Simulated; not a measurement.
# Bi4Ce2Au2, r2SCAN +U: a self-consistent calculation at fixed positions

Program: an electronic-structure code (development build), plane waves with its own PAW datasets. The cell is strained, with displaced atoms. It was generated, and needn't be a real material.

## Input

Lengths are in Å, energies in eV and positions fractional. Keys for the starting density, mixing and convergence are left out.

```yaml
crystal:
  lattice:
    - [4.701495, -0.033327, 0.024568]
    - [-0.033327, 4.689049, 0.000176]
    - [0.052752, 0.000379, 9.982717]
  atoms:
    - { symbol: Bi, position: [0.226337, 0.280272, 0.809411], spin: 0.0 }
    - { symbol: Bi, position: [0.76368, 0.715858, 0.176524], spin: 0.0 }
    - { symbol: Ce, position: [0.717502, 0.776475, 0.761869], spin: 1.0 }
    - { symbol: Ce, position: [0.270885, 0.256654, 0.261061], spin: -1.0 }
    - { symbol: Bi, position: [0.767396, 0.263973, 0.505095], spin: 0.0 }
    - { symbol: Bi, position: [0.214874, 0.697034, 0.503442], spin: 0.0 }
    - { symbol: Au, position: [0.800244, 0.220482, 0.994737], spin: 0.0 }
    - { symbol: Au, position: [0.23659, 0.774285, 0.006273], spin: 0.0 }
kpoints:
  mp_grid: { grid: [4, 4, 2], shift: [0.5, 0.5, 0.0] }
magnetization:
  spin_polarized: true
scf:
  occupations: { method: fermi_dirac }
hamiltonian:
  pseudopotentials: { kind: paw }
  xc: r2scan
  hubbard:
    projectors: all-electron-ortho-atomic
    sites: [{ species: Ce, l: f, u_eff: 2.9 }]
basis:
  ecutwfc: 500
```

## Result

- Free energy: -89154.7108 eV per cell, -11144.3388 eV per atom (its zero depends on the PAW datasets)
- Energy extrapolated to zero smearing: -89154.6667 eV per cell
- Valence electrons: 122
- k-points at the start of the run: 16
- Spin: collinear
- Total spin moment of the cell: about 0.0 μB

Electrons near each atom are the smooth valence density's integral over a sphere (radii in Å: Bi 1.40, Ce 1.40, Au 1.40). The spheres may overlap, only waves up to 11 Å⁻¹ are summed, and the values aren't ionic charges. The spin moments are the program's own, from other spheres that don't overlap.

| Atom | Electrons | Spin moment, μB |
|---|---|---|
| Bi 1 | 12.95 | -0.01 |
| Bi 2 | 12.95 | 0.00 |
| Ce 3 | 9.27 | 1.02 |
| Ce 4 | 9.27 | -1.03 |
| Bi 5 | 12.94 | 0.00 |
| Bi 6 | 12.94 | 0.00 |
| Au 7 | 17.89 | 0.00 |
| Au 8 | 17.87 | 0.00 |

Long-wave Fourier components of the smooth valence density, as its integral over the cell times exp(-iG·r), in electrons:

| h k l | d, Å | Re | Im |
|---|---|---|---|
| 0 0 1 | 9.982 | 19.6 | 1.14 |
| 0 0 2 | 4.991 | 23.2 | -0.46 |
| 1 0 0 | 4.701 | 9.81 | -0.51 |
| 0 1 0 | 4.689 | -3.03 | -0.63 |
| 1 0 1 | 4.270 | 7.45 | 1.35 |
| 0 1 1 | 4.244 | 13.9 | 4.01 |
| 0 1 -1 | 4.244 | 1.56 | 0.90 |
| 1 0 -1 | 4.236 | -0.93 | 0.69 |
| 1 0 2 | 3.440 | 20.0 | 0.78 |
| 0 1 2 | 3.418 | 17.0 | 1.49 |
| 0 1 -2 | 3.417 | -12.2 | 0.23 |
| 1 0 -2 | 3.404 | -3.02 | 0.70 |
| 1 -1 0 | 3.344 | -14.3 | 6.15 |
| 0 0 3 | 3.327 | -8.62 | -1.02 |

This state isn't known to be the ground state. An open f shell has many self-consistent states, and a run often ends in a higher one.
